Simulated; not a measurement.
# Ge2Au2Y2, a composed functional: a self-consistent calculation at fixed positions

Program: an electronic-structure code (development build), plane waves with its own PAW datasets. The cell is strained, with displaced atoms. It was generated, and needn't be a real material.

## Input

Lengths are in Å, energies in eV and positions fractional. Keys for the starting density, mixing and convergence are left out.

```yaml
crystal:
  lattice:
    - [2.19195, 3.936088, 0.073172]
    - [-2.308553, 4.003408, 0.015777]
    - [0.09512, 0.085109, 7.35985]
  atoms:
    - { symbol: Ge, position: [0.333791, 0.33488, 0.825256] }
    - { symbol: Ge, position: [0.682797, 0.665982, 0.324197] }
    - { symbol: Au, position: [0.323978, 0.341559, 0.250792] }
    - { symbol: Au, position: [0.68351, 0.658959, 0.744878] }
    - { symbol: "Y", position: [0.997112, 0.005762, 0.035086] }
    - { symbol: "Y", position: [0.003447, 0.991046, 0.534431] }
kpoints:
  mp_grid: { grid: [5, 5, 3], shift: [0.0, 0.0, 0.0] }
magnetization:
  spin_polarized: false
scf:
  occupations: { method: fermi_dirac }
  lower_state_search: "off"
hamiltonian:
  pseudopotentials: { kind: paw }
  xc: { exchange: r2scan, correlation: pbesol }
basis:
  ecutwfc: 500
```

## Result

- Free energy: -42709.6440 eV per cell, -7118.2740 eV per atom (its zero depends on the PAW datasets)
- Energy extrapolated to zero smearing: -42709.6298 eV per cell
- Valence electrons: 88
- k-points at the start of the run: 38
- Spin: not polarised

Electrons near each atom are the smooth valence density's integral over a sphere (radii in Å: Ge 1.40, Au 1.40, Y 1.40). The spheres may overlap, only waves up to 11 Å⁻¹ are summed, and the values aren't ionic charges.

| Atom | Electrons |
|---|---|
| Ge 1 | 13.00 |
| Ge 2 | 13.03 |
| Au 3 | 17.98 |
| Au 4 | 17.97 |
| Y 5 | 8.76 |
| Y 6 | 8.76 |

Long-wave Fourier components of the smooth valence density, as the integral over the cell of the density times exp(-iG·r), in electrons:

| h k l | d, Å | Re | Im |
|---|---|---|---|
| 0 0 1 | 7.357 | -0.58 | -0.08 |
| 1 1 0 | 3.968 | -13.5 | 1.16 |
| 0 1 0 | 3.965 | -13.3 | 0.20 |
| 1 0 0 | 3.863 | -8.85 | 0.78 |
| 0 0 2 | 3.678 | -28.4 | 11.3 |
| 1 1 1 | 3.527 | 7.33 | 8.41 |
| 0 1 -1 | 3.507 | 6.39 | -9.15 |
| 0 1 1 | 3.474 | -5.91 | -9.14 |
| 1 0 1 | 3.469 | -7.42 | -8.89 |
| 1 1 -1 | 3.458 | -5.84 | 7.75 |
| 1 0 -1 | 3.374 | 6.64 | -8.15 |
| 1 1 2 | 2.729 | 24.3 | -12.0 |
| 0 1 -2 | 2.712 | 24.5 | 11.0 |
| 1 0 2 | 2.710 | 22.7 | -11.0 |

This state isn't known to be the ground state.
